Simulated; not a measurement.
# Lu3Rh3Sb2, PBE: a self-consistent calculation at fixed positions

Program: an electronic-structure code (development build), plane waves with its own PAW datasets. The cell is a known structure type with other elements put in, at an estimated volume. It was generated, and needn't be a real material.

## Input

Lengths are in Å, energies in eV and positions fractional. Keys for the starting density, mixing and convergence are left out.

```yaml
crystal:
  lattice:
    - [5.72374853, 0.0, 0.0]
    - [-2.86187426, 4.95691578, 0.0]
    - [-2.86187426, 1.65230492, 6.62444992]
  atoms:
    - { symbol: Lu, position: [0.5, 0.5, 0.5] }
    - { symbol: Rh, position: [0.5, 0.0, 0.0], spin: 1, spin_axis: [-0.45189, 0.48301, -0.74999] }
    - { symbol: Rh, position: [0.0, 0.5, 0.0], spin: 1, spin_axis: [-0.21519, 0.97622, -0.02624] }
    - { symbol: Rh, position: [0.5, 0.5, 0.0], spin: 1, spin_axis: [0.67452, -0.47391, -0.56607] }
    - { symbol: Sb, position: [0.2423, 0.7577, 0.7269] }
    - { symbol: Sb, position: [0.7577, 0.2423, 0.2731] }
    - { symbol: Lu, position: [0.0807, 0.9193, 0.2421] }
    - { symbol: Lu, position: [0.9193, 0.0807, 0.7579] }
kpoints:
  mp_grid: { grid: [4, 4, 3], shift: [0.0, 0.0, 0.5] }
magnetization:
  noncollinear: true
  spin_orbit: false
scf:
  occupations: { method: gaussian, width: 0.0548 }
hamiltonian:
  pseudopotentials: { kind: paw }
  xc: pbe
basis:
  ecutwfc: 420
```

## Result

- Free energy: -76378.3401 eV per cell, -9547.2925 eV per atom (its zero depends on the PAW datasets)
- Energy extrapolated to zero smearing: -76378.3365 eV per cell
- Valence electrons: 156
- k-points at the start of the run: 26
- Spin: spinor wavefunctions, with every site's spin moment under 0.01 μB

Electrons near each atom are the smooth valence density's integral over a sphere (radii in Å: Lu 1.40, Rh 1.40, Sb 1.40). The spheres may overlap, only waves up to 11 Å⁻¹ are summed, and the values aren't ionic charges.

| Atom | Electrons |
|---|---|
| Lu 1 | 22.61 |
| Rh 2 | 16.38 |
| Rh 3 | 16.38 |
| Rh 4 | 16.38 |
| Sb 5 | 13.49 |
| Sb 6 | 13.49 |
| Lu 7 | 22.75 |
| Lu 8 | 22.75 |

Long-wave Fourier components of the smooth valence density, as its integral over the cell times exp(-iG·r), in electrons:

| h k l | d, Å | Re | Im |
|---|---|---|---|
| 0 0 1 | 6.624 | 22.1 | 0.00 |
| 0 1 0 | 4.810 | 2.82 | 0.00 |
| 1 0 0 | 4.810 | 2.82 | 0.00 |
| 1 -1 -1 | 4.810 | 2.82 | 0.00 |
| 0 1 1 | 4.436 | 5.57 | 0.00 |
| 1 0 -1 | 4.436 | 5.57 | 0.00 |
| 1 -1 0 | 4.436 | 5.60 | 0.00 |
| 0 1 -1 | 3.509 | 9.62 | 0.00 |
| 1 0 1 | 3.509 | 9.62 | 0.00 |
| 1 -1 -2 | 3.509 | 9.61 | 0.00 |
| 0 0 2 | 3.312 | -1.57 | 0.00 |
| 0 1 2 | 3.101 | -52.4 | 0.00 |
| 1 -1 1 | 3.101 | -52.5 | 0.00 |
| 1 0 -2 | 3.101 | -52.4 | 0.00 |

This state isn't known to be the ground state.
